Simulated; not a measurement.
# Si10Eu6, a composed functional: a self-consistent calculation at fixed positions

Program: an electronic-structure code (development build), plane waves with its own PAW datasets. The cell is a known structure type with other elements put in, at an estimated volume. It was generated, and needn't be a real material.

## Input

Lengths are in Å, energies in eV and positions fractional. Keys for the starting density, mixing and convergence are left out.

```yaml
crystal:
  lattice:
    - [4.80102, 3.870554, 0.0]
    - [4.80102, -3.870554, 0.0]
    - [0.0, 0.0, -9.592843]
  atoms:
    - { symbol: Si, position: [0.492, 0.924, 0.75] }
    - { symbol: Si, position: [0.508, 0.076, 0.25] }
    - { symbol: Si, position: [0.924, 0.492, 0.25] }
    - { symbol: Si, position: [0.076, 0.508, 0.75] }
    - { symbol: Eu, position: [0.632, 0.368, 0.75] }
    - { symbol: Eu, position: [0.368, 0.632, 0.25] }
    - { symbol: Si, position: [0.309, 0.691, 0.552] }
    - { symbol: Si, position: [0.691, 0.309, 0.052] }
    - { symbol: Si, position: [0.691, 0.309, 0.448] }
    - { symbol: Si, position: [0.309, 0.691, 0.948] }
    - { symbol: Eu, position: [0.206, 0.206, 0.0] }
    - { symbol: Eu, position: [0.794, 0.794, 0.5] }
    - { symbol: Eu, position: [0.794, 0.794, 0.0] }
    - { symbol: Eu, position: [0.206, 0.206, 0.5] }
    - { symbol: Si, position: [0.18, 0.82, 0.75] }
    - { symbol: Si, position: [0.82, 0.18, 0.25] }
kpoints:
  mp_grid: { grid: [3, 3, 2], shift: [0.5, 0.5, 0.0] }
magnetization:
  spin_polarized: false
scf:
  occupations: { method: gaussian, width: 0.0184 }
  lower_state_search: "off"
hamiltonian:
  pseudopotentials: { kind: paw }
  xc: { exchange: { rpbe: 0.15, slater: 0.85 }, correlation: lyp }
basis:
  ecutwfc: 420
```

## Result

- Free energy: -57151.6383 eV per cell, -3571.9774 eV per atom (its zero depends on the PAW datasets)
- Energy extrapolated to zero smearing: -57151.5998 eV per cell
- Valence electrons: 142
- k-points at the start of the run: 8
- Spin: not polarised

Electrons near each atom are the smooth valence density's integral over a sphere (radii in Å: Si 1.40, Eu 1.40). The spheres may overlap, only waves up to 11 Å⁻¹ are summed, and the values aren't ionic charges.

| Atom | Electrons |
|---|---|
| Si 1 | 3.42 |
| Si 2 | 3.42 |
| Si 3 | 3.42 |
| Si 4 | 3.42 |
| Eu 5 | 14.78 |
| Eu 6 | 14.78 |
| Si 7 | 3.45 |
| Si 8 | 3.45 |
| Si 9 | 3.45 |
| Si 10 | 3.45 |
| Eu 11 | 14.74 |
| Eu 12 | 14.74 |
| Eu 13 | 14.74 |
| Eu 14 | 14.74 |
| Si 15 | 4.20 |
| Si 16 | 4.20 |

Long-wave Fourier components of the smooth valence density, as its integral over the cell times exp(-iG·r), in electrons:

| h k l | d, Å | Re | Im |
|---|---|---|---|
| 0 1 0 | 6.027 | -6.17 | 0.00 |
| 1 0 0 | 6.027 | -6.17 | 0.00 |
| 0 1 1 | 5.103 | 9.43 | 0.00 |
| 0 1 -1 | 5.103 | -9.43 | 0.00 |
| 1 0 1 | 5.103 | -9.43 | 0.00 |
| 1 0 -1 | 5.103 | 9.43 | 0.00 |
| 1 1 0 | 4.801 | -12.3 | 0.00 |
| 0 0 2 | 4.796 | 19.3 | 0.00 |
| 1 -1 0 | 3.871 | 29.7 | 0.00 |
| 0 1 2 | 3.753 | 24.7 | 0.00 |
| 0 1 -2 | 3.753 | 24.7 | 0.00 |
| 1 0 2 | 3.753 | 24.7 | 0.00 |
| 1 0 -2 | 3.753 | 24.7 | 0.00 |
| 1 -1 1 | 3.589 | 20.5 | 0.00 |

This state isn't known to be the ground state.
